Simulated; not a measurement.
# Se6Cu9Cl6O18, r2SCAN: a self-consistent calculation at fixed positions

Program: an electronic-structure code (development build), plane waves with its own PAW datasets. The cell is a slab in vacuum. It was generated, and needn't be a real material.

## Input

Lengths are in Å, energies in eV and positions fractional. Keys for the starting density, mixing and convergence are left out.

```yaml
crystal:
  lattice:
    - [5.559783, 0.0, 0.0]
    - [2.012573, -6.94567, 0.0]
    - [0.0, 0.0, 22.596825]
  atoms:
    - { symbol: Se, position: [0.86039, 0.758636, 0.013854] }
    - { symbol: Se, position: [0.08732, 0.945743, 0.222488] }
    - { symbol: Se, position: [0.30697, 0.150119, 0.430142] }
    - { symbol: Se, position: [0.234845, 0.343644, 0.08207] }
    - { symbol: Se, position: [0.48706, 0.548148, 0.286943] }
    - { symbol: Se, position: [0.678607, 0.766551, 0.495735] }
    - { symbol: Cu, position: [0.062046, 0.047234, 0.047568] }
    - { symbol: Cu, position: [0.281875, 0.256002, 0.257956] }
    - { symbol: Cu, position: [0.500801, 0.46511, 0.465371] }
    - { symbol: Cu, position: [0.569981, 0.946977, 0.132884] }
    - { symbol: Cu, position: [0.80746, 0.14539, 0.342683] }
    - { symbol: Cu, position: [0.038686, 0.36167, 0.554036] }
    - { symbol: Cu, position: [0.761558, 0.339868, 0.161374] }
    - { symbol: Cu, position: [0.978371, 0.557669, 0.37034] }
    - { symbol: Cu, position: [0.204728, 0.755766, 0.582575] }
    - { symbol: Cl, position: [0.405618, 0.743708, 0.10255] }
    - { symbol: Cl, position: [0.613054, 0.929052, 0.315242] }
    - { symbol: Cl, position: [0.858516, 0.149409, 0.527946] }
    - { symbol: Cl, position: [0.935607, 0.557719, 0.189107] }
    - { symbol: Cl, position: [0.139745, 0.780351, 0.403783] }
    - { symbol: Cl, position: [0.381659, 0.985312, 0.6113] }
    - { symbol: O, position: [0.808067, 0.904907, 0.065593] }
    - { symbol: O, position: [0.040074, 0.12481, 0.277729] }
    - { symbol: O, position: [0.258946, 0.319733, 0.487655] }
    - { symbol: O, position: [0.994481, 0.245134, 0.096771] }
    - { symbol: O, position: [0.229825, 0.474339, 0.312009] }
    - { symbol: O, position: [0.456312, 0.67603, 0.520323] }
    - { symbol: O, position: [0.278938, 0.17924, 0.020991] }
    - { symbol: O, position: [0.519179, 0.380583, 0.235496] }
    - { symbol: O, position: [0.731191, 0.594012, 0.44295] }
    - { symbol: O, position: [0.326211, 0.04553, 0.195461] }
    - { symbol: O, position: [0.549079, 0.2491, 0.402857] }
    - { symbol: O, position: [0.786474, 0.454948, 0.617921] }
    - { symbol: O, position: [0.466626, 0.257907, 0.119426] }
    - { symbol: O, position: [0.705478, 0.464412, 0.324588] }
    - { symbol: O, position: [0.92043, 0.669761, 0.537386] }
    - { symbol: O, position: [0.828577, 0.045895, 0.18006] }
    - { symbol: O, position: [0.060161, 0.254006, 0.38927] }
    - { symbol: O, position: [0.302034, 0.465791, 0.598643] }
kpoints:
  mp_grid: { grid: [4, 3, 1], shift: [0.5, 0.0, 0.0] }
magnetization:
  spin_polarized: false
scf:
  occupations: { method: fermi_dirac }
  lower_state_search: "off"
hamiltonian:
  pseudopotentials: { kind: paw }
  xc: r2scan
basis:
  ecutwfc: 500
```

## Result

- Free energy: -109253.5340 eV per cell, -2801.3727 eV per atom (its zero depends on the PAW datasets)
- Energy extrapolated to zero smearing: -109253.1183 eV per cell
- Valence electrons: 417
- k-points at the start of the run: 6
- Spin: not polarised

Electrons near each atom are the smooth valence density's integral over a sphere (radii in Å: Se 1.40, Cu 1.40, Cl 1.28, O 0.95). The spheres may overlap, only waves up to 11 Å⁻¹ are summed, and the values aren't ionic charges.

| Atom | Electrons |
|---|---|
| Se 1 | 15.96 |
| Se 2 | 16.25 |
| Se 3 | 16.46 |
| Se 4 | 17.30 |
| Se 5 | 17.92 |
| Se 6 | 17.28 |
| Cu 7 | 19.22 |
| Cu 8 | 19.08 |
| Cu 9 | 18.97 |
| Cu 10 | 19.00 |
| Cu 11 | 18.77 |
| Cu 12 | 18.85 |
| Cu 13 | 18.76 |
| Cu 14 | 18.74 |
| Cu 15 | 18.45 |
| Cl 16 | 6.33 |
| Cl 17 | 6.24 |
| Cl 18 | 6.23 |
| Cl 19 | 6.27 |
| Cl 20 | 6.26 |
| Cl 21 | 6.14 |
| O 22 | 5.95 |
| O 23 | 5.78 |
| O 24 | 5.78 |
| O 25 | 5.88 |
| O 26 | 5.80 |
| O 27 | 5.88 |
| O 28 | 5.71 |
| O 29 | 5.90 |
| O 30 | 5.84 |
| O 31 | 5.73 |
| O 32 | 5.71 |
| O 33 | 5.24 |
| O 34 | 6.03 |
| O 35 | 6.15 |
| O 36 | 5.84 |
| O 37 | 5.78 |
| O 38 | 5.84 |
| O 39 | 5.34 |

Long-wave Fourier components of the smooth valence density, as its integral over the cell times exp(-iG·r), in electrons:

| h k l | d, Å | Re | Im |
|---|---|---|---|
| 0 0 1 | 22.597 | -72.5 | -179 |
| 0 0 2 | 11.298 | 52.7 | -53.5 |
| 0 0 3 | 7.532 | -19.8 | -10.3 |
| 0 1 0 | 6.946 | -14.2 | -45.6 |
| 0 1 1 | 6.639 | 13.0 | -15.5 |
| 0 1 -1 | 6.639 | 120 | 1.92 |
| 0 1 2 | 5.917 | -4.30 | 2.00 |
| 0 1 -2 | 5.917 | -15.1 | 59.5 |
| 0 0 4 | 5.649 | -3.17 | -57.8 |
| 1 0 0 | 5.340 | 20.1 | -15.0 |
| 1 0 1 | 5.197 | 21.4 | 15.6 |
| 1 0 -1 | 5.197 | 2.90 | 6.17 |
| 0 1 3 | 5.106 | -9.63 | -15.6 |
| 0 1 -3 | 5.106 | 22.6 | 20.6 |

This state isn't known to be the ground state.
